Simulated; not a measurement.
# CsZn4As3, a composed functional: a self-consistent calculation at fixed positions

Program: an electronic-structure code (development build), plane waves with its own PAW datasets. The cell is strained, with displaced atoms. It was generated, and needn't be a real material.

## Input

Lengths are in Å, energies in eV and positions fractional. Keys for the starting density, mixing and convergence are left out.

```yaml
crystal:
  lattice:
    - [4.281987, 0.010908, -0.026143]
    - [0.010908, 4.304362, 0.004196]
    - [-0.066131, 0.010615, 10.791542]
  atoms:
    - { symbol: Cs, position: [0.986385, 0.981667, 0.498696] }
    - { symbol: Zn, position: [0.989603, 0.475976, 0.164685] }
    - { symbol: Zn, position: [0.518942, 0.967233, 0.138506] }
    - { symbol: Zn, position: [0.01369, 0.504, 0.858373] }
    - { symbol: Zn, position: [0.539407, 0.971049, 0.827669] }
    - { symbol: As, position: [0.511211, 0.478876, 0.256876] }
    - { symbol: As, position: [0.479237, 0.548077, 0.724191] }
    - { symbol: As, position: [0.955204, 0.020456, 0.971174] }
kpoints:
  mp_grid: { grid: [4, 4, 2], shift: [0.5, 0.0, 0.0] }
magnetization:
  spin_polarized: false
scf:
  occupations: { method: fermi_dirac }
  lower_state_search: "off"
hamiltonian:
  pseudopotentials: { kind: paw }
  xc: { exchange: { rpw86: 0.45, slater: 0.55 }, correlation: vwn5 }
basis:
  ecutwfc: 420
```

## Result

- Free energy: -33391.7591 eV per cell, -4173.9699 eV per atom (its zero depends on the PAW datasets)
- Energy extrapolated to zero smearing: -33391.7488 eV per cell
- Valence electrons: 102
- k-points at the start of the run: 16
- Spin: not polarised

Electrons near each atom are the smooth valence density's integral over a sphere (radii in Å: Cs 1.40, Zn 1.40, As 1.40). The spheres may overlap, only waves up to 11 Å⁻¹ are summed, and the values aren't ionic charges.

| Atom | Electrons |
|---|---|
| Cs 1 | 6.66 |
| Zn 2 | 11.31 |
| Zn 3 | 11.22 |
| Zn 4 | 11.35 |
| Zn 5 | 11.55 |
| As 6 | 14.27 |
| As 7 | 14.28 |
| As 8 | 14.24 |

Long-wave Fourier components of the smooth valence density, as its integral over the cell times exp(-iG·r), in electrons:

| h k l | d, Å | Re | Im |
|---|---|---|---|
| 0 0 1 | 10.791 | 29.3 | 2.85 |
| 0 0 2 | 5.396 | -22.0 | 1.07 |
| 0 1 0 | 4.304 | -7.04 | 3.63 |
| 1 0 0 | 4.282 | -7.38 | 6.46 |
| 0 1 1 | 4.001 | 2.65 | 3.38 |
| 1 0 -1 | 3.997 | 7.65 | 4.21 |
| 0 1 -1 | 3.995 | 15.2 | -5.49 |
| 1 0 1 | 3.963 | 11.2 | 5.20 |
| 0 0 3 | 3.597 | -22.1 | 5.10 |
| 1 0 -2 | 3.374 | 35.8 | -6.54 |
| 0 1 2 | 3.368 | 34.7 | 0.74 |
| 0 1 -2 | 3.361 | 33.3 | -7.05 |
| 1 0 2 | 3.334 | 33.3 | 10.9 |
| 1 1 0 | 3.043 | -0.23 | 0.00 |

This state isn't known to be the ground state.
